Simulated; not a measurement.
# Bi4La2Au2, r2SCAN: a self-consistent calculation at fixed positions

Program: an electronic-structure code (development build), plane waves with its own PAW datasets. The cell is a known structure type with other elements put in, then strained and with its atoms displaced. It was generated, and needn't be a real material.

## Input

Lengths are in Å, energies in eV and positions fractional. Keys for the starting density, mixing and convergence are left out.

```yaml
crystal:
  lattice:
    - [4.68693, 0.074484, 0.005449]
    - [0.074484, 4.643713, -0.017838]
    - [0.01163, -0.038074, 10.03694]
  atoms:
    - { symbol: Bi, position: [0.261985, 0.20949, 0.815127] }
    - { symbol: Bi, position: [0.757968, 0.738255, 0.192129] }
    - { symbol: La, position: [0.748684, 0.717809, 0.765888] }
    - { symbol: La, position: [0.264802, 0.241012, 0.218835] }
    - { symbol: Bi, position: [0.747056, 0.238625, 0.50368] }
    - { symbol: Bi, position: [0.213332, 0.784853, 0.493189] }
    - { symbol: Au, position: [0.757271, 0.266007, 0.994796] }
    - { symbol: Au, position: [0.249935, 0.747095, 0.005512] }
kpoints:
  mp_grid: { grid: [4, 4, 2], shift: [0.5, 0.0, 0.0] }
magnetization:
  spin_polarized: false
scf:
  occupations: { method: fermi_dirac, width: 0.036 }
  lower_state_search: "off"
hamiltonian:
  pseudopotentials: { kind: paw }
  xc: r2scan
basis:
  ecutwfc: 500
```

## Result

- Free energy: -88505.9861 eV per cell, -11063.2483 eV per atom (its zero depends on the PAW datasets)
- Energy extrapolated to zero smearing: -88505.9795 eV per cell
- Valence electrons: 120
- k-points at the start of the run: 16
- Spin: not polarised

Electrons near each atom are the smooth valence density's integral over a sphere (radii in Å: Bi 1.40, La 1.40, Au 1.40). The spheres may overlap, only waves up to 11 Å⁻¹ are summed, and the values aren't ionic charges.

| Atom | Electrons |
|---|---|
| Bi 1 | 12.96 |
| Bi 2 | 12.95 |
| La 3 | 8.19 |
| La 4 | 8.21 |
| Bi 5 | 12.89 |
| Bi 6 | 12.88 |
| Au 7 | 17.90 |
| Au 8 | 17.91 |

Long-wave Fourier components of the smooth valence density, as its integral over the cell times exp(-iG·r), in electrons:

| h k l | d, Å | Re | Im |
|---|---|---|---|
| 0 0 1 | 10.037 | 21.7 | -0.42 |
| 0 0 2 | 5.018 | 24.3 | -0.21 |
| 1 0 0 | 4.685 | 2.08 | 0.33 |
| 0 1 0 | 4.642 | 2.41 | 0.02 |
| 1 0 1 | 4.249 | 3.76 | -2.13 |
| 1 0 -1 | 4.241 | -7.38 | -0.56 |
| 0 1 -1 | 4.226 | -12.8 | -2.07 |
| 0 1 1 | 4.201 | 4.67 | 0.82 |
| 1 0 2 | 3.429 | 12.2 | -1.05 |
| 0 1 -2 | 3.421 | -9.41 | -2.94 |
| 1 0 -2 | 3.420 | -6.03 | -0.18 |
| 0 1 2 | 3.395 | 10.7 | 0.79 |
| 1 1 0 | 3.351 | 16.5 | -3.35 |
| 0 0 3 | 3.346 | -12.2 | -0.07 |

This state isn't known to be the ground state.
